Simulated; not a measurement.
# S2HoRh2, PBE with spin-orbit coupling: a self-consistent calculation at fixed positions

Program: an electronic-structure code (development build), plane waves with its own PAW datasets. The cell is a known structure type with other elements put in, then strained and with its atoms displaced. It was generated, and needn't be a real material.

## Input

Lengths are in Å, energies in eV and positions fractional. Keys for the starting density, mixing and convergence are left out.

```yaml
crystal:
  lattice:
    - [-0.069545, 3.80336, -0.124008]
    - [3.843121, -0.069545, -0.036354]
    - [1.9483, 2.076733, -6.241585]
  atoms:
    - { symbol: S, position: [0.372659, 0.350342, 0.259186] }
    - { symbol: S, position: [0.603874, 0.642389, 0.714218] }
    - { symbol: Ho, position: [0.043347, 0.01415, 0.010867], spin: 4, spin_axis: [0.28399, 0.30271, -0.90979] }
    - { symbol: Rh, position: [0.766209, 0.280002, 0.464042], spin: 1, spin_axis: [0.28399, 0.30271, -0.90979] }
    - { symbol: Rh, position: [0.232489, 0.714597, 0.530752], spin: 1, spin_axis: [0.28399, 0.30271, -0.90979] }
kpoints:
  mp_grid: { grid: [5, 5, 3], shift: [0.0, 0.0, 0.0] }
magnetization:
  noncollinear: true
  spin_orbit: true
scf:
  occupations: { method: fermi_dirac, width: 0.069 }
hamiltonian:
  pseudopotentials: { kind: paw_fr }
  xc: pbe
basis:
  ecutwfc: 420
```

## Result

- Free energy: -25949.1696 eV per cell, -5189.8339 eV per atom (its zero depends on the PAW datasets)
- Energy extrapolated to zero smearing: -25949.1186 eV per cell
- Valence electrons: 67
- k-points at the start of the run: 75
- Spin: spinor wavefunctions
- Total spin moment of the cell: about (1.7, -1.9, -2.0) μB

Electrons near each atom are the smooth valence density's integral over a sphere (radii in Å: S 1.32, Ho 1.40, Rh 1.40). The spheres may overlap, only waves up to 11 Å⁻¹ are summed, and the values aren't ionic charges. The spin moments are the program's own, under a smooth weight round each atom that overlaps its neighbours', so an atom can show some of a neighbour's spin and they needn't add up to the total.

| Atom | Electrons | Spin moment (x, y, z), μB |
|---|---|---|
| S 1 | 5.63 | 0.00, 0.00, 0.00 |
| S 2 | 5.78 | 0.00, 0.00, 0.00 |
| Ho 3 | 18.80 | 1.62, -1.83, -1.89 |
| Rh 4 | 16.61 | 0.00, 0.00, 0.00 |
| Rh 5 | 16.67 | 0.00, 0.00, 0.00 |

Long-wave Fourier components of the smooth valence density, as its integral over the cell times exp(-iG·r), in electrons:

| h k l | d, Å | Re | Im |
|---|---|---|---|
| 0 0 1 | 6.150 | -12.5 | -1.86 |
| 1 0 1 | 3.697 | 13.2 | -5.68 |
| 0 1 1 | 3.688 | 10.2 | -2.94 |
| 0 1 0 | 3.644 | 5.91 | -1.55 |
| 1 0 0 | 3.560 | 12.0 | -4.43 |
| 0 0 2 | 3.075 | 28.4 | -2.14 |
| 1 0 2 | 2.883 | 9.81 | -4.46 |
| 0 1 2 | 2.833 | 20.7 | -2.03 |
| 0 1 -1 | 2.774 | 24.7 | -0.49 |
| 1 -1 0 | 2.751 | -2.89 | -1.84 |
| 1 0 -1 | 2.696 | 9.24 | -2.52 |
| 1 1 1 | 2.650 | -3.78 | -5.10 |
| 1 -1 1 | 2.543 | 27.9 | -3.10 |
| 1 1 2 | 2.490 | 27.5 | -4.85 |

This state isn't known to be the ground state. An open f shell has many self-consistent states, and a run often ends in a higher one.
